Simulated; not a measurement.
# Zn4Nd2, PBE: a self-consistent calculation at fixed positions

Program: an electronic-structure code (development build), plane waves with its own PAW datasets. The cell is strained, with displaced atoms. It was generated, and needn't be a real material.

## Input

Lengths are in Å, energies in eV and positions fractional. Keys for the starting density, mixing and convergence are left out.

```yaml
crystal:
  lattice:
    - [-2.303646, 3.651755, 3.839428]
    - [4.660613, -0.010485, 0.042725]
    - [2.28675, 3.629371, -3.827761]
  atoms:
    - { symbol: Zn, position: [0.216196, 0.165476, 0.881539] }
    - { symbol: Zn, position: [0.621537, 0.19019, 0.274909] }
    - { symbol: Zn, position: [0.789118, 0.830489, 0.119292] }
    - { symbol: Zn, position: [0.397077, 0.859256, 0.684895] }
    - { symbol: Nd, position: [0.800795, 0.559375, 0.691606] }
    - { symbol: Nd, position: [0.191944, 0.463217, 0.305259] }
kpoints:
  mp_grid: { grid: [4, 5, 4], shift: [0.5, 0.5, 0.5] }
magnetization:
  spin_polarized: false
scf:
  occupations: { method: fermi_dirac }
  lower_state_search: "off"
hamiltonian:
  pseudopotentials: { kind: paw }
  xc: pbe
basis:
  ecutwfc: 420
```

## Result

- Free energy: -27936.8345 eV per cell, -4656.1391 eV per atom (its zero depends on the PAW datasets)
- Energy extrapolated to zero smearing: -27936.2144 eV per cell
- Valence electrons: 76
- k-points at the start of the run: 40
- Spin: not polarised

Electrons near each atom are the smooth valence density's integral over a sphere (radii in Å: Zn 1.40, Nd 1.40). The spheres may overlap, only waves up to 11 Å⁻¹ are summed, and the values aren't ionic charges.

| Atom | Electrons |
|---|---|
| Zn 1 | 11.23 |
| Zn 2 | 11.31 |
| Zn 3 | 11.28 |
| Zn 4 | 11.26 |
| Nd 5 | 11.50 |
| Nd 6 | 11.51 |

Long-wave Fourier components of the smooth valence density, as its integral over the cell times exp(-iG·r), in electrons:

| h k l | d, Å | Re | Im |
|---|---|---|---|
| 1 0 0 | 5.302 | -4.16 | 1.03 |
| 0 0 1 | 5.285 | 2.24 | -0.86 |
| 0 1 0 | 4.021 | 2.56 | -0.21 |
| 1 -1 -1 | 3.956 | 5.03 | -1.96 |
| 1 -1 0 | 3.933 | -0.34 | -2.38 |
| 0 1 1 | 3.917 | 0.67 | 0.66 |
| 1 0 -1 | 3.854 | -4.10 | 1.77 |
| 1 0 1 | 3.640 | 14.8 | 0.23 |
| 0 1 -1 | 2.772 | 14.1 | -3.71 |
| 1 1 0 | 2.771 | -16.1 | -0.21 |
| 2 -1 -1 | 2.734 | -17.8 | -0.46 |
| 1 -1 -2 | 2.724 | 14.2 | -0.89 |
| 1 -1 1 | 2.702 | 24.1 | 0.48 |
| 1 1 1 | 2.696 | 23.7 | -1.65 |

This state isn't known to be the ground state.
